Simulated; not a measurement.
# Sr2F12Pb2, PBE: a self-consistent calculation at fixed positions

Program: an electronic-structure code (development build), plane waves with its own PAW datasets. The cell is strained, with displaced atoms. It was generated, and needn't be a real material.

## Input

Lengths are in Å, energies in eV and positions fractional. Keys for the starting density, mixing and convergence are left out.

```yaml
crystal:
  lattice:
    - [5.124885, -0.000515, -8.5e-05]
    - [-0.000515, 5.122108, -0.00037]
    - [-0.000146, -0.000637, 8.814452]
  atoms:
    - { symbol: Sr, position: [0.998326, 0.020603, 0.996848] }
    - { symbol: Sr, position: [0.992606, 0.982642, 0.500394] }
    - { symbol: F, position: [0.230776, 0.178994, 0.239428] }
    - { symbol: F, position: [0.789077, 0.182366, 0.750313] }
    - { symbol: F, position: [0.779079, 0.81048, 0.24388] }
    - { symbol: F, position: [0.188285, 0.819002, 0.752891] }
    - { symbol: F, position: [0.80466, 0.786669, 0.745265] }
    - { symbol: F, position: [0.207855, 0.806554, 0.257733] }
    - { symbol: F, position: [0.196494, 0.203629, 0.76358] }
    - { symbol: F, position: [0.813809, 0.191921, 0.244808] }
    - { symbol: F, position: [0.990085, 0.522784, 0.493895] }
    - { symbol: F, position: [0.466547, 0.007533, 0.007311] }
    - { symbol: F, position: [0.50308, 0.4911, 0.996322] }
    - { symbol: F, position: [0.512812, 0.509573, 0.506207] }
    - { symbol: Pb, position: [0.4678, 0.505472, 0.242808] }
    - { symbol: Pb, position: [0.485918, 0.511432, 0.755627] }
kpoints:
  mp_grid: { grid: [4, 4, 2], shift: [0.0, 0.5, 0.5] }
magnetization:
  spin_polarized: false
scf:
  occupations: { method: gaussian, width: 0.0108 }
  lower_state_search: "off"
hamiltonian:
  pseudopotentials: { kind: paw }
  xc: pbe
basis:
  ecutwfc: 420
```

## Result

- Free energy: -40602.8464 eV per cell, -2537.6779 eV per atom (its zero depends on the PAW datasets)
- Energy extrapolated to zero smearing: -40602.8461 eV per cell
- Valence electrons: 132
- k-points at the start of the run: 16
- Spin: not polarised

Electrons near each atom are the smooth valence density's integral over a sphere (radii in Å: Sr 1.40, F 0.96, Pb 1.40). The spheres may overlap, only waves up to 11 Å⁻¹ are summed, and the values aren't ionic charges.

| Atom | Electrons |
|---|---|
| Sr 1 | 8.02 |
| Sr 2 | 7.99 |
| F 3 | 6.69 |
| F 4 | 6.67 |
| F 5 | 6.64 |
| F 6 | 6.68 |
| F 7 | 6.67 |
| F 8 | 6.71 |
| F 9 | 6.68 |
| F 10 | 6.64 |
| F 11 | 6.66 |
| F 12 | 6.67 |
| F 13 | 6.71 |
| F 14 | 6.66 |
| Pb 15 | 11.96 |
| Pb 16 | 11.91 |

Long-wave Fourier components of the smooth valence density, as its integral over the cell times exp(-iG·r), in electrons:

| h k l | d, Å | Re | Im |
|---|---|---|---|
| 0 0 1 | 8.815 | 2.12 | 0.07 |
| 1 0 0 | 5.125 | -4.97 | -2.95 |
| 0 1 0 | 5.122 | -1.36 | 1.85 |
| 1 0 -1 | 4.431 | -11.8 | -4.68 |
| 1 0 1 | 4.430 | -15.2 | -1.23 |
| 0 1 -1 | 4.429 | 12.9 | -3.47 |
| 0 1 1 | 4.428 | 12.5 | -6.01 |
| 0 0 2 | 4.407 | -31.6 | -0.42 |
| 1 -1 0 | 3.623 | 33.6 | -0.59 |
| 1 1 0 | 3.623 | 31.9 | 0.41 |
| 1 -1 1 | 3.351 | 3.03 | 2.58 |
| 1 -1 -1 | 3.351 | 0.13 | -1.07 |
| 1 1 -1 | 3.351 | 0.06 | -3.51 |
| 1 1 1 | 3.350 | 0.00 | -1.02 |

This state isn't known to be the ground state.
